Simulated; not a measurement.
# Br6HfN2, PBE: a self-consistent calculation at fixed positions

Program: an electronic-structure code (development build), plane waves with its own PAW datasets. The cell is a known structure type with other elements put in, at an estimated volume. It was generated, and needn't be a real material.

## Input

Lengths are in Å, energies in eV and positions fractional. Keys for the starting density, mixing and convergence are left out.

```yaml
crystal:
  lattice:
    - [0.0, 4.937796, 4.937796]
    - [4.937796, 0.0, 4.937796]
    - [4.937796, 4.937796, 0.0]
  atoms:
    - { symbol: Br, position: [0.7563, 0.2437, 0.2437] }
    - { symbol: Br, position: [0.2437, 0.7563, 0.2437] }
    - { symbol: Br, position: [0.2437, 0.7563, 0.7563] }
    - { symbol: Br, position: [0.7563, 0.2437, 0.7563] }
    - { symbol: Br, position: [0.2437, 0.2437, 0.7563] }
    - { symbol: Br, position: [0.7563, 0.7563, 0.2437] }
    - { symbol: Hf, position: [0.0, 0.0, 0.0] }
    - { symbol: "N", position: [0.25, 0.25, 0.25] }
    - { symbol: "N", position: [0.75, 0.75, 0.75] }
kpoints:
  mp_grid: { grid: [3, 3, 3], shift: [0.0, 0.0, 0.0] }
magnetization:
  spin_polarized: false
scf:
  occupations: { method: fermi_dirac }
  lower_state_search: "off"
hamiltonian:
  pseudopotentials: { kind: paw }
  xc: pbe
basis:
  ecutwfc: 420
```

## Result

- Free energy: -33178.2240 eV per cell, -3686.4693 eV per atom (its zero depends on the PAW datasets)
- Energy extrapolated to zero smearing: -33177.9017 eV per cell
- Valence electrons: 78
- k-points at the start of the run: 4
- Spin: not polarised

Electrons near each atom are the smooth valence density's integral over a sphere (radii in Å: Br 1.40, Hf 1.40, N 1.02). The spheres may overlap, only waves up to 11 Å⁻¹ are summed, and the values aren't ionic charges.

| Atom | Electrons |
|---|---|
| Br 1 | 6.09 |
| Br 2 | 6.09 |
| Br 3 | 6.09 |
| Br 4 | 6.09 |
| Br 5 | 6.09 |
| Br 6 | 6.09 |
| Hf 7 | 24.59 |
| N 8 | 4.00 |
| N 9 | 4.00 |

Long-wave Fourier components of the smooth valence density, as its integral over the cell times exp(-iG·r), in electrons:

| h k l | d, Å | Re | Im |
|---|---|---|---|
| 0 0 1 | 5.702 | 24.0 | 0.00 |
| 0 1 0 | 5.702 | 24.0 | 0.00 |
| 1 0 0 | 5.702 | 24.0 | 0.00 |
| 1 1 1 | 5.702 | 24.0 | 0.00 |
| 0 1 1 | 4.938 | 23.4 | 0.00 |
| 1 0 1 | 4.938 | 23.4 | 0.00 |
| 1 1 0 | 4.938 | 23.4 | 0.00 |
| 0 1 -1 | 3.491 | 18.9 | 0.00 |
| 1 0 -1 | 3.491 | 18.9 | 0.00 |
| 1 1 2 | 3.491 | 18.9 | 0.00 |
| 1 2 1 | 3.491 | 18.9 | 0.00 |
| 1 -1 0 | 3.491 | 18.9 | 0.00 |
| 2 1 1 | 3.491 | 18.9 | 0.00 |
| 0 1 2 | 2.978 | 17.1 | 0.00 |

This state isn't known to be the ground state.
